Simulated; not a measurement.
# SrSe, a composed functional: a self-consistent calculation at fixed positions

Program: an electronic-structure code (development build), plane waves with its own PAW datasets. The cell is a known structure type with other elements put in, at an estimated volume. It was generated, and needn't be a real material.

## Input

Lengths are in Å, energies in eV and positions fractional. Keys for the starting density, mixing and convergence are left out.

```yaml
crystal:
  lattice:
    - [0.0, 3.377393, 3.377393]
    - [3.377393, 0.0, 3.377393]
    - [3.377393, 3.377393, 0.0]
  atoms:
    - { symbol: Sr, position: [0.0, 0.0, 0.0] }
    - { symbol: Se, position: [0.25, 0.25, 0.25] }
kpoints:
  mp_grid: { grid: [5, 5, 5], shift: [0.0, 0.0, 0.0] }
magnetization:
  spin_polarized: false
scf:
  occupations: { method: fermi_dirac, width: 0.0321 }
  lower_state_search: "off"
hamiltonian:
  pseudopotentials: { kind: paw }
  xc:
    exchange: { pbe: { weight: 1.0, kappa: 0.593, mu: 0.166 } }
    correlation: pbe
basis:
  ecutwfc: 420
```

## Result

- Free energy: -8951.1572 eV per cell, -4475.5786 eV per atom (its zero depends on the PAW datasets)
- Energy extrapolated to zero smearing: -8951.1572 eV per cell
- Valence electrons: 26
- k-points at the start of the run: 10
- Spin: not polarised

Electrons near each atom are the smooth valence density's integral over a sphere (radii in Å: Sr 1.40, Se 1.40). The spheres may overlap, only waves up to 11 Å⁻¹ are summed, and the values aren't ionic charges.

| Atom | Electrons |
|---|---|
| Sr 1 | 8.08 |
| Se 2 | 15.14 |

Long-wave Fourier components of the smooth valence density, as the integral over the cell of the density times exp(-iG·r), in electrons:

| h k l | d, Å | Re | Im |
|---|---|---|---|
| 1 1 1 | 3.900 | 5.97 | 12.8 |
| 0 0 1 | 3.900 | 5.97 | -12.8 |
| 0 1 0 | 3.900 | 5.97 | -12.8 |
| 1 0 0 | 3.900 | 5.97 | -12.8 |
| 0 1 1 | 3.377 | -6.47 | 0.00 |
| 1 0 1 | 3.377 | -6.47 | 0.00 |
| 1 1 0 | 3.377 | -6.47 | 0.00 |
| 1 2 1 | 2.388 | 12.5 | 0.00 |
| 2 1 1 | 2.388 | 12.5 | 0.00 |
| 0 1 -1 | 2.388 | 12.5 | 0.00 |
| 1 0 -1 | 2.388 | 12.5 | 0.00 |
| 1 1 2 | 2.388 | 12.5 | 0.00 |
| 1 -1 0 | 2.388 | 12.5 | 0.00 |
| 0 2 1 | 2.037 | 2.42 | 7.83 |

This state isn't known to be the ground state.
